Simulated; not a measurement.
# Pd4Sb4Te3, PBE: a self-consistent calculation at fixed positions

Program: an electronic-structure code (development build), plane waves with its own PAW datasets. The cell is a crystal's, with a point defect. It was generated, and needn't be a real material.

## Input

Lengths are in Å, energies in eV and positions fractional. Keys for the starting density, mixing and convergence are left out.

```yaml
crystal:
  lattice:
    - [6.466907, 0.01932, 0.032181]
    - [0.01932, 6.469229, -0.02242]
    - [0.032181, -0.02242, 6.4502]
  atoms:
    - { symbol: Pd, position: [0.981304, 0.996567, 0.008535] }
    - { symbol: Pd, position: [0.533672, 0.01646, 0.510357] }
    - { symbol: Pd, position: [0.503049, 0.499766, 0.980872] }
    - { symbol: Pd, position: [0.989372, 0.518522, 0.490977] }
    - { symbol: Sb, position: [0.647595, 0.62509, 0.628496] }
    - { symbol: Sb, position: [0.874874, 0.387781, 0.114756] }
    - { symbol: Sb, position: [0.107408, 0.833601, 0.361079] }
    - { symbol: Sb, position: [0.358096, 0.145653, 0.877914] }
    - { symbol: Te, position: [0.15154, 0.615063, 0.861998] }
    - { symbol: Te, position: [0.877254, 0.150659, 0.658048] }
    - { symbol: Te, position: [0.611459, 0.884098, 0.150337] }
kpoints:
  mp_grid: { grid: [3, 3, 3], shift: [0.0, 0.5, 0.5] }
magnetization:
  spin_polarized: false
scf:
  occupations: { method: fermi_dirac, width: 0.0921 }
  lower_state_search: "off"
hamiltonian:
  pseudopotentials: { kind: paw }
  xc: pbe
basis:
  ecutwfc: 420
```

## Result

- Free energy: -74770.0747 eV per cell, -6797.2795 eV per atom (its zero depends on the PAW datasets)
- Energy extrapolated to zero smearing: -74769.9916 eV per cell
- Valence electrons: 180
- k-points at the start of the run: 14
- Spin: not polarised

Electrons near each atom are the smooth valence density's integral over a sphere (radii in Å: Pd 1.40, Sb 1.40, Te 1.40). The spheres may overlap, only waves up to 11 Å⁻¹ are summed, and the values aren't ionic charges.

| Atom | Electrons |
|---|---|
| Pd 1 | 17.48 |
| Pd 2 | 17.38 |
| Pd 3 | 17.52 |
| Pd 4 | 17.67 |
| Sb 5 | 13.10 |
| Sb 6 | 13.10 |
| Sb 7 | 13.17 |
| Sb 8 | 13.09 |
| Te 9 | 14.18 |
| Te 10 | 14.17 |
| Te 11 | 14.17 |

Long-wave Fourier components of the smooth valence density, as its integral over the cell times exp(-iG·r), in electrons:

| h k l | d, Å | Re | Im |
|---|---|---|---|
| 0 1 0 | 6.469 | 3.51 | 9.43 |
| 1 0 0 | 6.467 | 11.0 | 15.4 |
| 0 0 1 | 6.450 | 11.3 | 12.1 |
| 1 0 1 | 4.590 | 0.05 | -16.9 |
| 1 1 0 | 4.587 | -1.65 | -1.64 |
| 0 1 -1 | 4.583 | -16.3 | 0.21 |
| 1 -1 0 | 4.560 | -14.3 | 1.99 |
| 0 1 1 | 4.552 | 8.07 | -17.5 |
| 1 0 -1 | 4.544 | -12.3 | -4.46 |
| 1 -1 1 | 3.744 | 31.6 | 13.3 |
| 1 1 1 | 3.742 | 24.1 | 6.52 |
| 1 1 -1 | 3.735 | 31.8 | -2.82 |
| 1 -1 -1 | 3.702 | 36.7 | -5.72 |
| 0 2 0 | 3.235 | 42.4 | -15.3 |

This state isn't known to be the ground state.
